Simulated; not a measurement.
# Ba2Cr2Br4, PBE: a self-consistent calculation at fixed positions

Program: an electronic-structure code (development build), plane waves with its own PAW datasets. The cell is a known structure type with other elements put in, at an estimated volume. It was generated, and needn't be a real material.

## Input

Lengths are in Å, energies in eV and positions fractional. Keys for the starting density, mixing and convergence are left out.

```yaml
crystal:
  lattice:
    - [4.495431, 0.0, 0.0]
    - [0.0, 5.058653, 0.0]
    - [0.0, 0.0, 9.963364]
  atoms:
    - { symbol: Ba, position: [0.25, 0.75, 0.32245] }
    - { symbol: Ba, position: [0.75, 0.25, 0.67755] }
    - { symbol: Cr, position: [0.75, 0.25, 0.0906] }
    - { symbol: Cr, position: [0.25, 0.75, 0.9094] }
    - { symbol: Br, position: [0.75, 0.75, 0.0557] }
    - { symbol: Br, position: [0.25, 0.25, 0.9443] }
    - { symbol: Br, position: [0.75, 0.25, 0.3473] }
    - { symbol: Br, position: [0.25, 0.75, 0.6527] }
kpoints:
  mp_grid: { grid: [4, 4, 2], shift: [0.5, 0.0, 0.0] }
magnetization:
  spin_polarized: false
scf:
  occupations: { method: fermi_dirac }
  lower_state_search: "off"
hamiltonian:
  pseudopotentials: { kind: paw }
  xc: pbe
basis:
  ecutwfc: 420
```

## Result

- Free energy: -29789.2216 eV per cell, -3723.6527 eV per atom (its zero depends on the PAW datasets)
- Energy extrapolated to zero smearing: -29788.9655 eV per cell
- Valence electrons: 76
- k-points at the start of the run: 12
- Spin: not polarised

Electrons near each atom are the smooth valence density's integral over a sphere (radii in Å: Ba 1.40, Cr 1.40, Br 1.40). The spheres may overlap, only waves up to 11 Å⁻¹ are summed, and the values aren't ionic charges.

| Atom | Electrons |
|---|---|
| Ba 1 | 7.36 |
| Ba 2 | 7.36 |
| Cr 3 | 13.15 |
| Cr 4 | 13.15 |
| Br 5 | 6.20 |
| Br 6 | 6.20 |
| Br 7 | 6.14 |
| Br 8 | 6.14 |

Long-wave Fourier components of the smooth valence density, as its integral over the cell times exp(-iG·r), in electrons:

| h k l | d, Å | Re | Im |
|---|---|---|---|
| 0 0 1 | 9.963 | 19.6 | 0.00 |
| 0 0 2 | 4.982 | 6.34 | 0.00 |
| 0 1 1 | 4.511 | -6.50 | 0.00 |
| 0 1 -1 | 4.511 | 6.50 | 0.00 |
| 1 0 1 | 4.098 | 12.5 | 0.00 |
| 1 0 -1 | 4.098 | -12.5 | 0.00 |
| 0 1 2 | 3.550 | -14.2 | 0.00 |
| 0 1 -2 | 3.550 | 14.2 | 0.00 |
| 1 1 0 | 3.360 | 28.4 | 0.00 |
| 1 -1 0 | 3.360 | -28.4 | 0.00 |
| 1 0 2 | 3.337 | 22.5 | 0.00 |
| 1 0 -2 | 3.337 | -22.5 | 0.00 |
| 0 0 3 | 3.321 | 14.8 | 0.00 |
| 1 1 1 | 3.184 | 3.62 | 0.00 |

This state isn't known to be the ground state.
